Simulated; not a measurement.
# S4Y2Fe2, r2SCAN +U: a self-consistent calculation at fixed positions

Program: an electronic-structure code (development build), plane waves with its own PAW datasets. The cell is a known structure type with other elements put in, at an estimated volume. It was generated, and needn't be a real material.

## Input

Lengths are in Å, energies in eV and positions fractional. Keys for the starting density, mixing and convergence are left out.

```yaml
crystal:
  lattice:
    - [0.0, 0.0, 5.59009452]
    - [6.47001631, 0.0, 0.0]
    - [3.23500815, 5.60562195, -2.79504675]
  atoms:
    - { symbol: S, position: [0.865, 0.085, 0.23] }
    - { symbol: S, position: [0.635, 0.915, 0.77] }
    - { symbol: S, position: [0.135, 0.315, 0.77] }
    - { symbol: S, position: [0.365, 0.685, 0.23] }
    - { symbol: "Y", position: [0.28, 0.72, 0.56] }
    - { symbol: "Y", position: [0.72, 0.28, 0.44] }
    - { symbol: Fe, position: [0.0, 0.0, 0.0], spin: 4.0 }
    - { symbol: Fe, position: [0.5, 0.0, 0.0], spin: -4.0 }
kpoints:
  mp_grid: { grid: [4, 3, 3], shift: [0.0, 0.0, 0.0] }
magnetization:
  spin_polarized: true
scf:
  occupations: { method: fermi_dirac }
hamiltonian:
  pseudopotentials: { kind: paw }
  xc: r2scan
  hubbard:
    projectors: all-electron-ortho-atomic
    sites: [{ species: Fe, l: d, u_eff: 4.0 }]
basis:
  ecutwfc: 500
```

## Result

- Free energy: -20321.3313 eV per cell, -2540.1664 eV per atom (its zero depends on the PAW datasets)
- Energy extrapolated to zero smearing: -20321.3306 eV per cell
- Valence electrons: 78
- k-points at the start of the run: 14
- Spin: collinear
- Total spin moment of the cell: about 0.0 μB

Electrons near each atom are the smooth valence density's integral over a sphere (radii in Å: S 1.32, Y 1.40, Fe 1.40). The spheres may overlap, only waves up to 11 Å⁻¹ are summed, and the values aren't ionic charges. The spin moments are the program's own, from other spheres that don't overlap.

| Atom | Electrons | Spin moment, μB |
|---|---|---|
| S 1 | 5.55 | 0.01 |
| S 2 | 5.55 | 0.01 |
| S 3 | 5.55 | 0.01 |
| S 4 | 5.55 | 0.01 |
| Y 5 | 8.82 | -0.03 |
| Y 6 | 8.82 | -0.03 |
| Fe 7 | 15.78 | 2.75 |
| Fe 8 | 15.80 | -2.53 |

Long-wave Fourier components of the smooth valence density, as its integral over the cell times exp(-iG·r), in electrons:

| h k l | d, Å | Re | Im |
|---|---|---|---|
| 0 0 1 | 5.606 | 15.4 | 0.00 |
| 0 1 0 | 5.604 | 30.0 | 0.00 |
| 0 1 1 | 5.604 | 30.0 | 0.00 |
| 1 0 0 | 5.003 | -2.86 | 0.00 |
| 1 0 -1 | 5.003 | -2.86 | 0.00 |
| 1 1 0 | 4.230 | 14.0 | 0.00 |
| 1 -1 -1 | 4.230 | 14.0 | 0.00 |
| 1 1 -1 | 3.377 | -11.1 | 12.3 |
| 1 -1 0 | 3.377 | -11.1 | 12.3 |
| 1 1 1 | 3.377 | -11.1 | -12.3 |
| 1 -1 -2 | 3.377 | -11.1 | -12.3 |
| 0 1 -1 | 3.236 | 27.6 | 0.00 |
| 0 1 2 | 3.236 | 27.6 | 0.00 |
| 0 2 1 | 3.235 | 25.4 | 0.00 |

This state isn't known to be the ground state.
